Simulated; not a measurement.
# Y4Te4, r2SCAN: a self-consistent calculation at fixed positions

Program: an electronic-structure code (development build), plane waves with its own PAW datasets. The cell is disordered. It was generated, and needn't be a real material.

## Input

Lengths are in Å, energies in eV and positions fractional. Keys for the starting density, mixing and convergence are left out.

```yaml
crystal:
  lattice:
    - [6.693664, 0.755169, -0.223522]
    - [-0.516344, 5.954018, -0.985239]
    - [0.267938, 0.064667, 5.814491]
  atoms:
    - { symbol: "Y", position: [0.113482, 0.765809, 0.476013] }
    - { symbol: "Y", position: [0.276939, 0.612516, 0.946235] }
    - { symbol: "Y", position: [0.841263, 0.1219, 0.237656] }
    - { symbol: "Y", position: [0.615437, 0.651415, 0.375134] }
    - { symbol: Te, position: [0.814518, 0.698221, 0.857679] }
    - { symbol: Te, position: [0.419533, 0.184673, 0.457447] }
    - { symbol: Te, position: [0.212841, 0.110463, 0.901852] }
    - { symbol: Te, position: [0.630806, 0.296813, 0.854233] }
kpoints:
  mp_grid: { grid: [3, 3, 3], shift: [0.0, 0.0, 0.0] }
magnetization:
  spin_polarized: false
scf:
  occupations: { method: tetrahedron }
  lower_state_search: "off"
hamiltonian:
  pseudopotentials: { kind: paw }
  xc: r2scan
basis:
  ecutwfc: 500
```

## Result

- Free energy: -43420.3666 eV per cell, -5427.5458 eV per atom (its zero depends on the PAW datasets)
- Valence electrons: 108
- k-points at the start of the run: 14
- Spin: not polarised

Electrons near each atom are the smooth valence density's integral over a sphere (radii in Å: Y 1.40, Te 1.40). The spheres may overlap, only waves up to 11 Å⁻¹ are summed, and the values aren't ionic charges.

| Atom | Electrons |
|---|---|
| Y 1 | 8.93 |
| Y 2 | 8.94 |
| Y 3 | 8.89 |
| Y 4 | 8.87 |
| Te 5 | 14.24 |
| Te 6 | 14.21 |
| Te 7 | 14.27 |
| Te 8 | 14.29 |

Long-wave Fourier components of the smooth valence density, as its integral over the cell times exp(-iG·r), in electrons:

| h k l | d, Å | Re | Im |
|---|---|---|---|
| 1 0 0 | 6.735 | -9.61 | 1.43 |
| 0 1 0 | 5.980 | 3.12 | -5.96 |
| 0 0 1 | 5.749 | 8.96 | 12.4 |
| 1 1 0 | 4.548 | 1.36 | 7.19 |
| 0 1 -1 | 4.511 | -4.68 | 2.87 |
| 1 0 1 | 4.414 | 9.00 | 3.72 |
| 1 -1 0 | 4.399 | 11.6 | -28.9 |
| 1 0 -1 | 4.333 | 7.23 | 2.96 |
| 0 1 1 | 3.855 | -3.30 | -7.99 |
| 1 1 -1 | 3.766 | 5.47 | -0.87 |
| 1 -1 1 | 3.730 | 23.0 | 7.86 |
| 1 1 1 | 3.396 | 3.79 | -12.3 |
| 2 0 0 | 3.368 | -18.2 | -2.80 |
| 1 -1 -1 | 3.297 | -13.4 | 1.13 |

This state isn't known to be the ground state.
